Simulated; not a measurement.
# ZnCd, PBE0: a self-consistent calculation at fixed positions

Program: an electronic-structure code (development build), plane waves with its own PAW datasets. The cell is a known structure type with other elements put in, then strained and with its atoms displaced. It was generated, and needn't be a real material.

## Input

Lengths are in Å, energies in eV and positions fractional. Keys for the starting density, mixing and convergence are left out.

```yaml
crystal:
  lattice:
    - [3.428084, 0.009943, -0.005098]
    - [0.009943, 3.411418, -0.003152]
    - [-0.005098, -0.003152, 3.412872]
  atoms:
    - { symbol: Zn, position: [0.041366, 0.034642, 0.066609] }
    - { symbol: Cd, position: [0.429124, 0.645731, 0.442764] }
kpoints:
  mp_grid: { grid: [3, 3, 3], shift: [0, 0, 0] }
magnetization:
  spin_polarized: false
scf:
  occupations: { method: fermi_dirac }
hamiltonian:
  pseudopotentials: { kind: paw }
  xc: pbe0
basis:
  ecutwfc: 420
```

## Result

The hybrid ran on the mesh above. Its free energy and density were then corrected to a 5×5×5 mesh, by adding the change that a PBE run showed between the two meshes.

- Free energy: -11575.4146 eV per cell, -5787.7073 eV per atom (its zero depends on the PAW datasets)
- Valence electrons: 32
- k-points at the start of the run: 14
- Spin: not polarised

Electrons near each atom are the smooth valence density's integral over a sphere (radii in Å: Zn 1.40, Cd 1.40). The spheres may overlap, only waves up to 11 Å⁻¹ are summed, and the values aren't ionic charges.

| Atom | Electrons |
|---|---|
| Zn 1 | 11.28 |
| Cd 2 | 18.83 |

Long-wave Fourier components of the smooth valence density, as its integral over the cell times exp(-iG·r), in electrons:

| h k l | d, Å | Re | Im |
|---|---|---|---|
| 1 0 0 | 3.428 | -4.44 | -8.64 |
| 0 0 1 | 3.413 | -5.39 | -8.82 |
| 0 1 0 | 3.411 | -0.05 | 9.63 |
| 1 1 0 | 2.425 | 16.7 | -8.54 |
| 1 0 -1 | 2.422 | 18.6 | 2.14 |
| 1 0 1 | 2.415 | 13.5 | 3.52 |
| 0 1 -1 | 2.415 | 10.5 | -9.31 |
| 1 -1 0 | 2.411 | 9.66 | 10.7 |
| 0 1 1 | 2.410 | 15.5 | -10.3 |
| 1 1 -1 | 1.980 | 0.19 | 6.38 |
| 1 1 1 | 1.974 | -5.09 | -3.96 |
| 1 -1 -1 | 1.970 | 1.01 | -5.33 |
| 1 -1 1 | 1.968 | 7.02 | -11.8 |
| 2 0 0 | 1.714 | 9.55 | 3.00 |

This state isn't known to be the ground state.
